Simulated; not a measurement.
# CsHBr3, r2SCAN: a self-consistent calculation at fixed positions

Program: an electronic-structure code (development build), plane waves with its own PAW datasets. The cell is a crystal's, with a point defect. It was generated, and needn't be a real material.

## Input

Lengths are in Å, energies in eV and positions fractional. Keys for the starting density, mixing and convergence are left out.

```yaml
crystal:
  lattice:
    - [5.39024, 0.099003, -0.050154]
    - [0.099003, 5.256976, -0.008107]
    - [-0.050154, -0.008107, 5.256666]
  atoms:
    - { symbol: Cs, position: [0.005985, 0.022706, 0.991152] }
    - { symbol: H, position: [0.472837, 0.489184, 0.498266] }
    - { symbol: Br, position: [0.984932, 0.510335, 0.482708] }
    - { symbol: Br, position: [0.501441, 0.98454, 0.491897] }
    - { symbol: Br, position: [0.492083, 0.498575, 0.011229] }
kpoints:
  mp_grid: { grid: [4, 4, 4], shift: [0.5, 0.0, 0.0] }
magnetization:
  spin_polarized: false
scf:
  occupations: { method: fermi_dirac, width: 0.0169 }
  lower_state_search: "off"
hamiltonian:
  pseudopotentials: { kind: paw }
  xc: r2scan
basis:
  ecutwfc: 500
```

## Result

- Free energy: -14081.8800 eV per cell, -2816.3760 eV per atom (its zero depends on the PAW datasets)
- Energy extrapolated to zero smearing: -14081.8725 eV per cell
- Valence electrons: 31
- k-points at the start of the run: 32
- Spin: not polarised

Electrons near each atom are the smooth valence density's integral over a sphere (radii in Å: Cs 1.40, H 0.66, Br 1.40). The spheres may overlap, only waves up to 11 Å⁻¹ are summed, and the values aren't ionic charges.

| Atom | Electrons |
|---|---|
| Cs 1 | 6.68 |
| H 2 | 0.33 |
| Br 3 | 5.92 |
| Br 4 | 5.89 |
| Br 5 | 5.90 |

Long-wave Fourier components of the smooth valence density, as the integral over the cell of the density times exp(-iG·r), in electrons:

| h k l | d, Å | Re | Im |
|---|---|---|---|
| 1 0 0 | 5.387 | 0.04 | -0.08 |
| 0 0 1 | 5.256 | 0.01 | -0.89 |
| 0 1 0 | 5.254 | -0.09 | -0.10 |
| 1 1 0 | 3.833 | 0.87 | -0.88 |
| 1 0 -1 | 3.798 | 0.91 | -0.97 |
| 1 0 1 | 3.727 | 0.91 | -0.36 |
| 0 1 -1 | 3.721 | 0.77 | -1.97 |
| 0 1 1 | 3.711 | 0.90 | -0.48 |
| 1 -1 0 | 3.693 | 0.85 | 0.46 |
| 1 1 -1 | 3.120 | 11.7 | -0.60 |
| 1 1 1 | 3.075 | 11.5 | 0.26 |
| 1 -1 -1 | 3.038 | 11.2 | 0.12 |
| 1 -1 1 | 3.006 | 10.9 | 0.93 |
| 2 0 0 | 2.693 | 9.32 | 0.59 |

This state isn't known to be the ground state.
